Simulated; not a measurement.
# Se4Cl4Hg6, a composed functional: a self-consistent calculation at fixed positions

Program: an electronic-structure code (development build), plane waves with its own PAW datasets. The cell is a slab in vacuum. It was generated, and needn't be a real material.

## Input

Lengths are in Å, energies in eV and positions fractional. Keys for the starting density, mixing and convergence are left out.

```yaml
crystal:
  lattice:
    - [7.409646, 0.0, 0.0]
    - [-2.677961, -7.488033, 0.0]
    - [0.0, 0.0, 22.41736776]
  atoms:
    - { symbol: Se, position: [0.45982, 0.462363, 0.40056753] }
    - { symbol: Se, position: [0.177386, 0.664132, 0.53098257] }
    - { symbol: Se, position: [0.869015, 0.946271, 0.39058099] }
    - { symbol: Se, position: [0.712199, 0.194625, 0.52555149] }
    - { symbol: Cl, position: [0.697258, 0.729934, 0.52851702] }
    - { symbol: Cl, position: [0.259055, 0.141323, 0.54224624] }
    - { symbol: Cl, position: [0.418869, 0.915628, 0.3791703] }
    - { symbol: Cl, position: [0.944925, 0.460639, 0.38413702] }
    - { symbol: Hg, position: [0.186203, 0.226699, 0.42085925] }
    - { symbol: Hg, position: [0.487117, 0.927884, 0.5291381] }
    - { symbol: Hg, position: [0.901287, 0.16844, 0.597781] }
    - { symbol: Hg, position: [0.02725, 0.75139, 0.45427725] }
    - { symbol: Hg, position: [0.142693, 0.841722, 0.6208297] }
    - { symbol: Hg, position: [0.603692, 0.355267, 0.5802631] }
kpoints:
  mp_grid: { grid: [3, 3, 1], shift: [0.0, 0.0, 0.0] }
magnetization:
  spin_polarized: false
scf:
  occupations: { method: fermi_dirac }
  lower_state_search: "off"
hamiltonian:
  pseudopotentials: { kind: paw }
  xc:
    exchange: { pbe: { weight: 1.0, kappa: 0.848, mu: 0.254 } }
    correlation: { pbe: { weight: 1.0, beta: 0.0425 } }
efield:
  axis: 3
  dipole_correction: true
  amplitude: 0.288
basis:
  ecutwfc: 420
```

## Result

- Free energy: -109677.5259 eV per cell, -7834.1090 eV per atom (its zero depends on the PAW datasets)
- Energy extrapolated to zero smearing: -109677.3339 eV per cell
- Valence electrons: 212
- k-points at the start of the run: 5
- Spin: not polarised

Electrons near each atom are the smooth valence density's integral over a sphere (radii in Å: Se 1.40, Cl 1.28, Hg 1.40). The spheres may overlap, only waves up to 11 Å⁻¹ are summed, and the values aren't ionic charges.

| Atom | Electrons |
|---|---|
| Se 1 | 14.83 |
| Se 2 | 15.25 |
| Se 3 | 14.70 |
| Se 4 | 16.07 |
| Cl 5 | 6.18 |
| Cl 6 | 6.24 |
| Cl 7 | 6.03 |
| Cl 8 | 6.08 |
| Hg 9 | 18.62 |
| Hg 10 | 18.83 |
| Hg 11 | 18.71 |
| Hg 12 | 18.67 |
| Hg 13 | 18.53 |
| Hg 14 | 18.80 |

Long-wave Fourier components of the smooth valence density, as its integral over the cell times exp(-iG·r), in electrons:

| h k l | d, Å | Re | Im |
|---|---|---|---|
| 0 0 1 | 22.417 | -184 | 2.78 |
| 0 0 2 | 11.209 | 112 | -6.87 |
| 0 1 0 | 7.488 | 26.5 | -3.42 |
| 0 0 3 | 7.473 | -29.2 | 12.8 |
| 0 1 1 | 7.102 | -19.4 | 11.0 |
| 0 1 -1 | 7.102 | -25.0 | -5.81 |
| 1 0 0 | 6.977 | 15.4 | -7.02 |
| 1 0 1 | 6.662 | -15.6 | 5.29 |
| 1 0 -1 | 6.662 | -5.18 | 5.59 |
| 1 -1 0 | 6.264 | -12.7 | -17.0 |
| 0 1 2 | 6.226 | 5.64 | -12.3 |
| 0 1 -2 | 6.226 | 18.5 | 13.8 |
| 1 -1 1 | 6.033 | 24.9 | -11.5 |
| 1 -1 -1 | 6.033 | 4.31 | 40.5 |

This state isn't known to be the ground state.
